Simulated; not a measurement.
# PrSe, r2SCAN: a self-consistent calculation at fixed positions

Program: an electronic-structure code (development build), plane waves with its own PAW datasets. The cell is a known structure type with other elements put in, then strained and with its atoms displaced. It was generated, and needn't be a real material.

## Input

Lengths are in Å, energies in eV and positions fractional. Keys for the starting density, mixing and convergence are left out.

```yaml
crystal:
  lattice:
    - [-0.016469, 2.993017, 2.957571]
    - [2.972644, -0.038166, 2.979268]
    - [2.929486, 2.971556, 0.004992]
  atoms:
    - { symbol: Pr, position: [0.987038, 0.992401, 0.995388] }
    - { symbol: Se, position: [0.502046, 0.499724, 0.513505] }
kpoints:
  mp_grid: { grid: [5, 5, 5], shift: [0.5, 0.5, 0.0] }
magnetization:
  spin_polarized: false
scf:
  occupations: { method: fermi_dirac }
  lower_state_search: standard
hamiltonian:
  pseudopotentials: { kind: paw }
  xc: r2scan
basis:
  ecutwfc: 500
```

## Result

- Free energy: -12429.7788 eV per cell, -6214.8894 eV per atom (its zero depends on the PAW datasets)
- Energy extrapolated to zero smearing: -12429.6244 eV per cell
- Valence electrons: 29
- k-points at the start of the run: 63
- Spin: not polarised

Electrons near each atom are the smooth valence density's integral over a sphere (radii in Å: Pr 1.40, Se 1.40). The spheres may overlap, only waves up to 11 Å⁻¹ are summed, and the values aren't ionic charges.

| Atom | Electrons |
|---|---|
| Pr 1 | 10.44 |
| Se 2 | 15.27 |

Long-wave Fourier components of the smooth valence density, as the integral over the cell of the density times exp(-iG·r), in electrons:

| h k l | d, Å | Re | Im |
|---|---|---|---|
| 0 1 0 | 3.475 | -5.20 | 0.31 |
| 1 0 0 | 3.442 | -5.23 | 0.70 |
| 1 1 1 | 3.417 | -5.24 | 2.19 |
| 0 0 1 | 3.409 | -5.18 | 1.20 |
| 1 0 1 | 3.001 | 16.5 | -0.45 |
| 1 1 0 | 2.966 | 16.3 | 0.59 |
| 0 1 1 | 2.959 | 16.2 | -0.48 |
| 1 -1 0 | 2.128 | 11.2 | -0.02 |
| 0 1 -1 | 2.115 | 11.1 | 0.76 |
| 1 2 1 | 2.104 | 10.9 | -0.19 |
| 2 1 1 | 2.104 | 10.9 | -0.22 |
| 1 1 2 | 2.086 | 10.7 | -0.95 |
| 1 0 -1 | 2.085 | 10.8 | 0.73 |
| 1 -1 1 | 1.820 | -5.19 | 0.79 |

This state isn't known to be the ground state. Spin polarisation was switched off, and a magnetic state may lie much lower.
